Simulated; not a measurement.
# Cs2CuBrF2, r2SCAN +U: a self-consistent calculation at fixed positions

Program: an electronic-structure code (development build), plane waves with its own PAW datasets. The cell is a known structure type with other elements put in, then strained and with its atoms displaced. It was generated, and needn't be a real material.

## Input

Lengths are in Å, energies in eV and positions fractional. Keys for the starting density, mixing and convergence are left out.

```yaml
crystal:
  lattice:
    - [4.541939, 0.042436, -0.023846]
    - [-2.234219, 3.899863, 0.039886]
    - [-2.313339, 1.359767, 10.428372]
  atoms:
    - { symbol: Cs, position: [0.750621, 0.272744, 0.2103] }
    - { symbol: Cs, position: [0.159652, 0.765482, 0.755235] }
    - { symbol: Cu, position: [0.442536, 0.488199, 0.529842] }
    - { symbol: Br, position: [0.038552, 0.003095, 0.003411] }
    - { symbol: F, position: [0.510484, 0.563692, 0.345761] }
    - { symbol: F, position: [0.57407, 0.394744, 0.685065] }
kpoints:
  mp_grid: { grid: [5, 5, 2], shift: [0.0, 0.5, 0.5] }
magnetization:
  spin_polarized: true
scf:
  occupations: { method: fermi_dirac }
hamiltonian:
  pseudopotentials: { kind: paw }
  xc: r2scan
  hubbard:
    projectors: all-electron-ortho-atomic
    sites: [{ species: Cu, l: d, u_eff: 6.67 }]
basis:
  ecutwfc: 500
```

## Result

- Free energy: -22419.4192 eV per cell, -3736.5699 eV per atom (its zero depends on the PAW datasets)
- Energy extrapolated to zero smearing: -22419.4192 eV per cell
- Valence electrons: 58
- k-points at the start of the run: 25
- Spin: collinear, with every site's spin moment under 0.01 μB

Electrons near each atom are the smooth valence density's integral over a sphere (radii in Å: Cs 1.40, Cu 1.40, Br 1.40, F 0.96). The spheres may overlap, only waves up to 11 Å⁻¹ are summed, and the values aren't ionic charges.

| Atom | Electrons |
|---|---|
| Cs 1 | 6.71 |
| Cs 2 | 6.75 |
| Cu 3 | 19.08 |
| Br 4 | 6.14 |
| F 5 | 6.68 |
| F 6 | 6.86 |

Eigenvalues of the Hubbard occupation matrices (spin up; spin down):

- Cu 3 3d: 0.92 1.00 1.00 1.00 1.00; 0.92 1.00 1.00 1.00 1.00

Long-wave Fourier components of the smooth valence density, as its integral over the cell times exp(-iG·r), in electrons:

| h k l | d, Å | Re | Im |
|---|---|---|---|
| 0 0 1 | 10.406 | -15.8 | 4.13 |
| 0 0 2 | 5.203 | 3.21 | -7.54 |
| 1 0 0 | 3.930 | -20.1 | -2.81 |
| 0 1 0 | 3.883 | -22.5 | -2.60 |
| 1 -1 -1 | 3.876 | -24.6 | -5.69 |
| 1 0 -1 | 3.842 | 17.5 | 4.62 |
| 0 1 1 | 3.815 | 21.7 | -1.50 |
| 1 -1 0 | 3.767 | 19.9 | -3.22 |
| 1 0 1 | 3.530 | 29.7 | 3.42 |
| 1 -1 -2 | 3.510 | 24.6 | 9.61 |
| 0 1 -1 | 3.483 | 25.9 | 2.16 |
| 0 0 3 | 3.469 | -0.92 | 3.63 |
| 1 0 -2 | 3.349 | -7.62 | -11.4 |
| 0 1 2 | 3.342 | -12.5 | 4.08 |

This state isn't known to be the ground state.
